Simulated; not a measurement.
# Sr2Ni2O4, r2SCAN: a self-consistent calculation at fixed positions

Program: an electronic-structure code (development build), plane waves with its own PAW datasets. The cell is strained, with displaced atoms. It was generated, and needn't be a real material.

## Input

Lengths are in Å, energies in eV and positions fractional. Keys for the starting density, mixing and convergence are left out.

```yaml
crystal:
  lattice:
    - [3.556937, -0.013655, -0.005384]
    - [1.809665, -8.291039, -0.031112]
    - [0.005886, -0.013601, -3.828129]
  atoms:
    - { symbol: Sr, position: [0.331655, 0.324689, 0.764366] }
    - { symbol: Sr, position: [0.694526, 0.669234, 0.279906] }
    - { symbol: Ni, position: [0.075616, 0.878105, 0.697922] }
    - { symbol: Ni, position: [0.983382, 0.122732, 0.253891] }
    - { symbol: O, position: [0.923962, 0.107708, 0.770265] }
    - { symbol: O, position: [0.032619, 0.893139, 0.21072] }
    - { symbol: O, position: [0.156377, 0.661422, 0.745716] }
    - { symbol: O, position: [0.825967, 0.35243, 0.205416] }
kpoints:
  mp_grid: { grid: [5, 2, 5], shift: [0.0, 0.5, 0.0] }
magnetization:
  spin_polarized: true
scf:
  occupations: { method: fermi_dirac, width: 0.04 }
hamiltonian:
  pseudopotentials: { kind: paw }
  xc: r2scan
basis:
  ecutwfc: 500
```

## Result

- Free energy: -21080.1890 eV per cell, -2635.0236 eV per atom (its zero depends on the PAW datasets)
- Energy extrapolated to zero smearing: -21080.1889 eV per cell
- Valence electrons: 80
- k-points at the start of the run: 25
- Spin: collinear
- Total spin moment of the cell: about 0.0 μB

Electrons near each atom are the smooth valence density's integral over a sphere (radii in Å: Sr 1.40, Ni 1.38, O 0.95). The spheres may overlap, only waves up to 11 Å⁻¹ are summed, and the values aren't ionic charges. The spin moments are the program's own, from other spheres that don't overlap.

| Atom | Electrons | Spin moment, μB |
|---|---|---|
| Sr 1 | 8.14 | 0.00 |
| Sr 2 | 8.13 | 0.00 |
| Ni 3 | 18.41 | -0.01 |
| Ni 4 | 18.18 | 0.00 |
| O 5 | 5.74 | -0.01 |
| O 6 | 5.73 | 0.02 |
| O 7 | 5.72 | 0.01 |
| O 8 | 5.68 | -0.01 |

Long-wave Fourier components of the smooth valence density, as its integral over the cell times exp(-iG·r), in electrons:

| h k l | d, Å | Re | Im |
|---|---|---|---|
| 0 1 0 | 8.284 | 19.0 | 0.04 |
| 0 2 0 | 4.142 | -7.66 | 0.05 |
| 0 0 1 | 3.828 | -2.55 | -0.40 |
| 0 1 1 | 3.484 | -14.6 | -5.21 |
| 1 1 0 | 3.483 | 31.7 | -3.07 |
| 1 0 0 | 3.472 | 36.5 | -3.14 |
| 0 1 -1 | 3.466 | 9.31 | -5.13 |
| 1 2 0 | 3.001 | 13.3 | -1.11 |
| 1 -1 0 | 2.980 | 17.7 | -3.54 |
| 0 2 1 | 2.821 | -16.3 | -2.14 |
| 0 2 -1 | 2.802 | 16.4 | -0.18 |
| 0 3 0 | 2.761 | -4.42 | -0.44 |
| 1 1 1 | 2.582 | -23.8 | 1.35 |
| 1 0 1 | 2.574 | 15.8 | -0.33 |

This state isn't known to be the ground state.
